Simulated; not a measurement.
# TiRu, LDA with spin-orbit coupling: a self-consistent calculation at fixed positions

Program: an electronic-structure code (development build), plane waves with its own PAW datasets. The cell is strained, with displaced atoms. It was generated, and needn't be a real material.

## Input

Lengths are in Å, energies in eV and positions fractional. Keys for the starting density, mixing and convergence are left out.

```yaml
crystal:
  lattice:
    - [3.083456, -0.091622, 0.020541]
    - [-0.091622, 3.174168, -0.012931]
    - [0.020541, -0.012931, 3.06596]
  atoms:
    - { symbol: Ti, position: [0.458025, 0.453066, 0.457561] }
    - { symbol: Ru, position: [0.997011, 0.00634, 0.027657] }
kpoints:
  mp_grid: { grid: [6, 6, 6], shift: [0.0, 0.0, 0.5] }
magnetization:
  noncollinear: true
  spin_orbit: true
scf:
  occupations: { method: fermi_dirac }
hamiltonian:
  pseudopotentials: { kind: paw_fr }
  xc: lda
basis:
  ecutwfc: 420
```

## Result

- Free energy: -8211.3141 eV per cell, -4105.6571 eV per atom (its zero depends on the PAW datasets)
- Energy extrapolated to zero smearing: -8211.2985 eV per cell
- Valence electrons: 28
- k-points at the start of the run: 108
- Spin: spinor wavefunctions, with every site's spin moment under 0.01 μB

Electrons near each atom are the smooth valence density's integral over a sphere (radii in Å: Ti 1.40, Ru 1.40). The spheres may overlap, only waves up to 11 Å⁻¹ are summed, and the values aren't ionic charges.

| Atom | Electrons |
|---|---|
| Ti 1 | 11.27 |
| Ru 2 | 15.31 |

Long-wave Fourier components of the smooth valence density, as its integral over the cell times exp(-iG·r), in electrons:

| h k l | d, Å | Re | Im |
|---|---|---|---|
| 0 1 0 | 3.170 | 2.86 | -2.66 |
| 1 0 0 | 3.079 | 2.71 | -1.79 |
| 0 0 1 | 3.066 | 2.53 | -3.70 |
| 1 -1 0 | 2.276 | 12.6 | 0.24 |
| 0 1 -1 | 2.212 | 12.1 | 1.05 |
| 0 1 1 | 2.195 | 11.0 | 1.43 |
| 1 0 1 | 2.187 | 11.1 | 1.67 |
| 1 0 -1 | 2.159 | 11.6 | 1.22 |
| 1 1 0 | 2.147 | 10.8 | 2.61 |
| 1 -1 1 | 1.841 | 0.72 | -1.57 |
| 1 -1 -1 | 1.815 | 0.65 | 2.33 |
| 1 1 1 | 1.762 | 1.70 | -3.77 |
| 1 1 -1 | 1.755 | 0.60 | -0.46 |
| 0 2 0 | 1.585 | 6.27 | 1.56 |

This state isn't known to be the ground state.
